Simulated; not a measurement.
# Pd12Na4, r2SCAN: a self-consistent calculation at fixed positions

Program: an electronic-structure code (development build), plane waves with its own PAW datasets. The cell is a slab in vacuum. It was generated, and needn't be a real material.

## Input

Lengths are in Å, energies in eV and positions fractional. Keys for the starting density, mixing and convergence are left out.

```yaml
crystal:
  lattice:
    - [3.905359, 0.0, 0.0]
    - [-0.044842, -4.073541, 0.0]
    - [0.0, 0.0, 30.83478057]
  atoms:
    - { symbol: Pd, position: [0.948918, 0.577258, 0.34611888] }
    - { symbol: Pd, position: [0.968564, 0.600318, 0.4783135] }
    - { symbol: Pd, position: [0.971766, 0.624827, 0.60201457] }
    - { symbol: Pd, position: [0.926056, 0.793836, 0.72433726] }
    - { symbol: Pd, position: [0.476823, 0.525902, 0.27895927] }
    - { symbol: Pd, position: [0.357021, 0.569762, 0.41021329] }
    - { symbol: Pd, position: [0.470752, 0.628435, 0.52990615] }
    - { symbol: Pd, position: [0.414703, 0.770319, 0.67691428] }
    - { symbol: Pd, position: [0.50242, 0.066235, 0.34593814] }
    - { symbol: Pd, position: [0.385275, 0.183749, 0.47347553] }
    - { symbol: Pd, position: [0.377016, 0.147526, 0.60968961] }
    - { symbol: Pd, position: [0.409756, 0.293019, 0.72411316] }
    - { symbol: Na, position: [0.014964, 0.016241, 0.27566274] }
    - { symbol: Na, position: [0.974981, 0.051371, 0.40555926] }
    - { symbol: Na, position: [0.984268, 0.115972, 0.54255169] }
    - { symbol: Na, position: [0.868769, 0.280065, 0.66232086] }
kpoints:
  mp_grid: { grid: [5, 5, 1], shift: [0.0, 0.0, 0.0] }
magnetization:
  spin_polarized: false
scf:
  occupations: { method: fermi_dirac }
  lower_state_search: "off"
hamiltonian:
  pseudopotentials: { kind: paw }
  xc: r2scan
efield:
  axis: 3
  dipole_correction: true
basis:
  ecutwfc: 500
```

## Result

- Free energy: -89777.5130 eV per cell, -5611.0946 eV per atom (its zero depends on the PAW datasets)
- Energy extrapolated to zero smearing: -89777.2275 eV per cell
- Valence electrons: 252
- k-points at the start of the run: 13
- Spin: not polarised

Electrons near each atom are the smooth valence density's integral over a sphere (radii in Å: Pd 1.40, Na 1.40). The spheres may overlap, only waves up to 11 Å⁻¹ are summed, and the values aren't ionic charges.

| Atom | Electrons |
|---|---|
| Pd 1 | 17.30 |
| Pd 2 | 17.51 |
| Pd 3 | 17.30 |
| Pd 4 | 17.36 |
| Pd 5 | 17.20 |
| Pd 6 | 17.38 |
| Pd 7 | 17.39 |
| Pd 8 | 17.60 |
| Pd 9 | 17.26 |
| Pd 10 | 17.48 |
| Pd 11 | 17.33 |
| Pd 12 | 17.32 |
| Na 13 | 8.44 |
| Na 14 | 8.77 |
| Na 15 | 8.68 |
| Na 16 | 8.90 |

Long-wave Fourier components of the smooth valence density, as its integral over the cell times exp(-iG·r), in electrons:

| h k l | d, Å | Re | Im |
|---|---|---|---|
| 0 0 1 | 30.835 | -156 | 10.9 |
| 0 0 2 | 15.417 | -8.65 | -1.58 |
| 0 0 3 | 10.278 | 54.8 | -12.8 |
| 0 0 4 | 7.709 | 9.03 | 8.15 |
| 0 0 5 | 6.167 | -41.2 | 6.95 |
| 0 0 6 | 5.139 | 3.46 | -5.52 |
| 0 0 7 | 4.405 | 15.8 | -13.8 |
| 0 1 0 | 4.074 | -22.8 | 11.9 |
| 0 1 1 | 4.038 | 14.8 | 2.86 |
| 0 1 -1 | 4.038 | 19.7 | -15.2 |
| 0 1 2 | 3.938 | -6.89 | -9.84 |
| 0 1 -2 | 3.938 | -9.88 | 3.00 |
| 1 0 0 | 3.905 | -14.0 | -26.1 |
| 1 0 1 | 3.874 | 7.94 | 23.0 |

This state isn't known to be the ground state.
